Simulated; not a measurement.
# Te4CdAl2, a composed functional: a self-consistent calculation at fixed positions

Program: an electronic-structure code (development build), plane waves with its own PAW datasets. The cell is disordered. It was generated, and needn't be a real material.

## Input

Lengths are in Å, energies in eV and positions fractional. Keys for the starting density, mixing and convergence are left out.

```yaml
crystal:
  lattice:
    - [5.976629, 0.758872, 0.318314]
    - [0.773522, 6.481654, -0.077385]
    - [-0.653285, 0.24152, 5.923721]
  atoms:
    - { symbol: Te, position: [0.37203, 0.731477, 0.43679] }
    - { symbol: Te, position: [0.545106, 0.510188, 0.958096] }
    - { symbol: Te, position: [0.645143, 0.085751, 0.287778] }
    - { symbol: Te, position: [0.302502, 0.145422, 0.7563] }
    - { symbol: Cd, position: [0.916722, 0.583644, 0.590625] }
    - { symbol: Al, position: [0.104512, 0.2339, 0.236783] }
    - { symbol: Al, position: [0.047651, 0.8411, 0.00097] }
kpoints:
  mp_grid: { grid: [3, 3, 3], shift: [0.5, 0.0, 0.0] }
magnetization:
  spin_polarized: false
scf:
  occupations: { method: fermi_dirac, width: 0.0526 }
  lower_state_search: "off"
hamiltonian:
  pseudopotentials: { kind: paw }
  xc: { exchange: r2scan, correlation: pbesol }
basis:
  ecutwfc: 500
```

## Result

- Free energy: -37376.3650 eV per cell, -5339.4807 eV per atom (its zero depends on the PAW datasets)
- Energy extrapolated to zero smearing: -37376.3421 eV per cell
- Valence electrons: 90
- k-points at the start of the run: 14
- Spin: not polarised

Electrons near each atom are the smooth valence density's integral over a sphere (radii in Å: Te 1.40, Cd 1.40, Al 1.40). The spheres may overlap, only waves up to 11 Å⁻¹ are summed, and the values aren't ionic charges.

| Atom | Electrons |
|---|---|
| Te 1 | 13.96 |
| Te 2 | 13.92 |
| Te 3 | 13.96 |
| Te 4 | 13.95 |
| Cd 5 | 18.50 |
| Al 6 | 1.60 |
| Al 7 | 1.59 |

Long-wave Fourier components of the smooth valence density, as the integral over the cell of the density times exp(-iG·r), in electrons:

| h k l | d, Å | Re | Im |
|---|---|---|---|
| 0 1 0 | 6.332 | -9.32 | 5.25 |
| 0 0 1 | 5.954 | -15.0 | 6.37 |
| 1 0 0 | 5.845 | -16.6 | -0.89 |
| 1 1 0 | 4.933 | -8.00 | -3.72 |
| 0 1 1 | 4.401 | 2.37 | -28.2 |
| 1 0 -1 | 4.294 | -23.7 | -8.77 |
| 0 1 -1 | 4.277 | -2.29 | -2.08 |
| 1 0 1 | 4.058 | -1.33 | 11.2 |
| 1 -1 0 | 3.854 | -7.28 | -12.6 |
| 1 1 -1 | 3.847 | 3.45 | 18.2 |
| 1 1 1 | 3.752 | 27.0 | -17.4 |
| 1 -1 -1 | 3.319 | 1.32 | -16.3 |
| 0 2 0 | 3.166 | 8.51 | -33.3 |
| 1 -1 1 | 3.158 | 45.2 | 14.5 |

This state isn't known to be the ground state.
